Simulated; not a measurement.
# W, PBE with spin-orbit coupling: a self-consistent calculation at fixed positions

Program: an electronic-structure code (development build), plane waves with its own PAW datasets. The cell matches entry 9011611 of the Crystallography Open Database, at 0.984 times its volume per atom.

## Input

Lengths are in Å, energies in eV and positions fractional. Keys for the starting density, mixing and convergence are left out.

```yaml
crystal:
  lattice:
    - [-1.57035518, 1.57035518, 1.57035518]
    - [1.57035518, -1.57035518, 1.57035518]
    - [1.57035518, 1.57035518, -1.57035518]
  atoms:
    - { symbol: W, position: [0.0, 0.0, 0.0], spin: 1, spin_axis: [0.57735, 0.57735, -0.57735] }
kpoints:
  mp_grid: { grid: [8, 8, 8], shift: [0.5, 0.5, 0.5] }
magnetization:
  noncollinear: true
  spin_orbit: true
scf:
  occupations: { method: fermi_dirac }
hamiltonian:
  pseudopotentials: { kind: paw_fr }
  xc: pbe
basis:
  ecutwfc: 420
```

## Result

- Free energy: -10409.4573 eV per cell, -10409.4573 eV per atom (its zero depends on the PAW datasets)
- Energy extrapolated to zero smearing: -10409.4454 eV per cell
- Valence electrons: 14
- k-points at the start of the run: 60
- Spin: spinor wavefunctions, with every site's spin moment under 0.01 μB

Electrons near each atom are the smooth valence density's integral over a sphere (radii in Å: W 1.40). The spheres may overlap, only waves up to 11 Å⁻¹ are summed, and the values aren't ionic charges.

| Atom | Electrons |
|---|---|
| W 1 | 12.75 |

Long-wave Fourier components of the smooth valence density, as its integral over the cell times exp(-iG·r), in electrons:

| h k l | d, Å | Re | Im |
|---|---|---|---|
| 0 0 1 | 2.221 | 4.72 | 0.00 |
| 0 1 0 | 2.221 | 4.72 | 0.00 |
| 0 1 -1 | 2.221 | 4.72 | 0.00 |
| 1 0 0 | 2.221 | 4.72 | 0.00 |
| 1 0 -1 | 2.221 | 4.72 | 0.00 |
| 1 -1 0 | 2.221 | 4.72 | 0.00 |
| 1 1 -1 | 1.570 | 2.08 | 0.00 |
| 1 -1 1 | 1.570 | 2.08 | 0.00 |
| 1 -1 -1 | 1.570 | 2.08 | 0.00 |
| 1 1 0 | 1.282 | 0.96 | 0.00 |
| 1 1 -2 | 1.282 | 0.96 | 0.00 |
| 0 1 1 | 1.282 | 0.96 | 0.00 |
| 0 1 -2 | 1.282 | 0.96 | 0.00 |
| 0 2 -1 | 1.282 | 0.96 | 0.00 |

This state isn't known to be the ground state.
